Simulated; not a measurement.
# Si4Tb2Co2, a composed functional: a self-consistent calculation at fixed positions

Program: an electronic-structure code (development build), plane waves with its own PAW datasets. The cell is strained, with displaced atoms. It was generated, and needn't be a real material.

## Input

Lengths are in Å, energies in eV and positions fractional. Keys for the starting density, mixing and convergence are left out.

```yaml
crystal:
  lattice:
    - [4.076196, -0.029656, 0.163144]
    - [2.097844, -8.620149, 0.034336]
    - [-0.160358, -0.023046, -3.847537]
  atoms:
    - { symbol: Si, position: [0.222325, 0.48141, 0.275342] }
    - { symbol: Si, position: [0.774732, 0.53941, 0.739904] }
    - { symbol: Tb, position: [0.124802, 0.776799, 0.76796] }
    - { symbol: Tb, position: [0.904401, 0.230437, 0.21497] }
    - { symbol: Si, position: [0.438009, 0.122226, 0.714569] }
    - { symbol: Si, position: [0.573218, 0.892499, 0.282543] }
    - { symbol: Co, position: [0.676235, 0.625191, 0.297121] }
    - { symbol: Co, position: [0.336967, 0.367606, 0.744029] }
kpoints:
  mp_grid: { grid: [5, 2, 5], shift: [0.0, 0.5, 0.5] }
magnetization:
  spin_polarized: false
scf:
  occupations: { method: methfessel_paxton, width: 0.1098 }
  lower_state_search: "off"
hamiltonian:
  pseudopotentials: { kind: paw }
  xc: { exchange: pbe, correlation: lda }
basis:
  ecutwfc: 420
```

## Result

- Free energy: -32939.6070 eV per cell, -4117.4509 eV per atom (its zero depends on the PAW datasets)
- Energy extrapolated to zero smearing: -32939.6117 eV per cell
- Valence electrons: 88
- k-points at the start of the run: 25
- Spin: not polarised

Electrons near each atom are the smooth valence density's integral over a sphere (radii in Å: Si 1.40, Tb 1.40, Co 1.39). The spheres may overlap, only waves up to 11 Å⁻¹ are summed, and the values aren't ionic charges.

| Atom | Electrons |
|---|---|
| Si 1 | 4.07 |
| Si 2 | 4.53 |
| Tb 3 | 16.97 |
| Tb 4 | 16.98 |
| Si 5 | 3.55 |
| Si 6 | 3.37 |
| Co 7 | 17.62 |
| Co 8 | 17.44 |

Long-wave Fourier components of the smooth valence density, as its integral over the cell times exp(-iG·r), in electrons:

| h k l | d, Å | Re | Im |
|---|---|---|---|
| 0 1 0 | 8.604 | -19.0 | -0.42 |
| 0 2 0 | 4.302 | -24.7 | 0.61 |
| 1 1 0 | 3.970 | 6.86 | -1.83 |
| 1 0 0 | 3.943 | 4.62 | -1.26 |
| 0 0 1 | 3.838 | -1.43 | 0.85 |
| 0 1 1 | 3.521 | -0.82 | -3.24 |
| 0 1 -1 | 3.489 | 8.03 | -4.36 |
| 1 2 0 | 3.341 | 10.2 | 2.05 |
| 1 -1 0 | 3.294 | 11.7 | -0.79 |
| 0 2 1 | 2.882 | -31.7 | 1.69 |
| 1 1 -1 | 2.872 | 41.0 | -0.28 |
| 1 0 -1 | 2.871 | -29.0 | 0.04 |
| 0 3 0 | 2.868 | 6.56 | 2.47 |
| 0 2 -1 | 2.846 | 24.0 | 4.36 |

A later search on this cell and these settings reached a state 2.5 meV per atom lower, so the state above isn't the ground state.
